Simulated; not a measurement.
# Mo2Sr2Zn4Ag4F12, r2SCAN: a self-consistent calculation at fixed positions

Program: an electronic-structure code (development build), plane waves with its own PAW datasets. The cell is a stack of two films. It was generated, and needn't be a real material.

## Input

Lengths are in Å, energies in eV and positions fractional. Keys for the starting density, mixing and convergence are left out.

```yaml
crystal:
  lattice:
    - [3.672565, 0.008218, 0.005745]
    - [-0.009433, -4.168548, 0.014365]
    - [0.037023, -0.080649, 23.50956]
  atoms:
    - { symbol: Mo, position: [0.89863, 0.815066, 0.100721] }
    - { symbol: Mo, position: [0.905276, 0.814422, 0.236588] }
    - { symbol: Sr, position: [0.400287, 0.319362, 0.032814] }
    - { symbol: Sr, position: [0.411331, 0.316993, 0.167498] }
    - { symbol: Zn, position: [0.236608, 0.425582, 0.325494] }
    - { symbol: Zn, position: [0.224962, 0.423816, 0.503133] }
    - { symbol: Zn, position: [0.244385, 0.429257, 0.679853] }
    - { symbol: Zn, position: [0.242693, 0.420822, 0.852478] }
    - { symbol: Ag, position: [0.744454, 0.921231, 0.415298] }
    - { symbol: Ag, position: [0.735202, 0.923677, 0.590986] }
    - { symbol: Ag, position: [0.744984, 0.916516, 0.766295] }
    - { symbol: Ag, position: [0.737773, 0.928968, 0.941253] }
    - { symbol: F, position: [0.740083, 0.426756, 0.328435] }
    - { symbol: F, position: [0.744571, 0.413677, 0.503958] }
    - { symbol: F, position: [0.741285, 0.420072, 0.67912] }
    - { symbol: F, position: [0.742811, 0.421861, 0.853368] }
    - { symbol: F, position: [0.238976, 0.42389, 0.415223] }
    - { symbol: F, position: [0.244387, 0.438118, 0.591733] }
    - { symbol: F, position: [0.233274, 0.416301, 0.765813] }
    - { symbol: F, position: [0.239482, 0.42674, 0.941237] }
    - { symbol: F, position: [0.238405, 0.928855, 0.329709] }
    - { symbol: F, position: [0.238723, 0.921865, 0.504107] }
    - { symbol: F, position: [0.247074, 0.919963, 0.677732] }
    - { symbol: F, position: [0.239423, 0.91966, 0.85513] }
kpoints:
  mp_grid: { grid: [5, 4, 1], shift: [0.5, 0.0, 0.0] }
magnetization:
  spin_polarized: false
scf:
  occupations: { method: fermi_dirac, width: 0.0768 }
  lower_state_search: "off"
hamiltonian:
  pseudopotentials: { kind: paw }
  xc: r2scan
basis:
  ecutwfc: 500
```

## Result

- Free energy: -70477.2668 eV per cell, -2936.5528 eV per atom (its zero depends on the PAW datasets)
- Energy extrapolated to zero smearing: -70477.1646 eV per cell
- Valence electrons: 256
- k-points at the start of the run: 11
- Spin: not polarised

Electrons near each atom are the smooth valence density's integral over a sphere (radii in Å: Mo 1.40, Sr 1.40, Zn 1.40, Ag 1.40, F 0.96). The spheres may overlap, only waves up to 11 Å⁻¹ are summed, and the values aren't ionic charges.

| Atom | Electrons |
|---|---|
| Mo 1 | 12.40 |
| Mo 2 | 12.20 |
| Sr 3 | 8.21 |
| Sr 4 | 8.23 |
| Zn 5 | 11.93 |
| Zn 6 | 12.08 |
| Zn 7 | 12.08 |
| Zn 8 | 12.05 |
| Ag 9 | 17.66 |
| Ag 10 | 17.64 |
| Ag 11 | 17.64 |
| Ag 12 | 17.79 |
| F 13 | 6.80 |
| F 14 | 6.82 |
| F 15 | 6.81 |
| F 16 | 6.81 |
| F 17 | 6.72 |
| F 18 | 6.72 |
| F 19 | 6.73 |
| F 20 | 6.72 |
| F 21 | 6.72 |
| F 22 | 6.72 |
| F 23 | 6.72 |
| F 24 | 6.72 |

Long-wave Fourier components of the smooth valence density, as its integral over the cell times exp(-iG·r), in electrons:

| h k l | d, Å | Re | Im |
|---|---|---|---|
| 0 0 1 | 23.509 | -23.9 | 25.0 |
| 0 0 2 | 11.755 | -0.39 | 18.9 |
| 0 0 3 | 7.836 | -0.16 | 1.48 |
| 0 0 4 | 5.877 | -11.7 | 1.50 |
| 0 0 5 | 4.702 | -11.1 | 10.4 |
| 0 1 0 | 4.168 | -0.26 | 6.29 |
| 0 1 1 | 4.109 | 11.6 | 2.00 |
| 0 1 -1 | 4.100 | -0.07 | 1.87 |
| 0 1 2 | 3.937 | 11.0 | -6.40 |
| 0 1 -2 | 3.920 | 1.83 | -1.53 |
| 0 0 6 | 3.918 | -0.89 | 5.96 |
| 0 1 3 | 3.691 | -1.02 | -3.68 |
| 1 0 0 | 3.672 | 6.93 | 0.62 |
| 0 1 -3 | 3.670 | 1.29 | -1.01 |

This state isn't known to be the ground state.
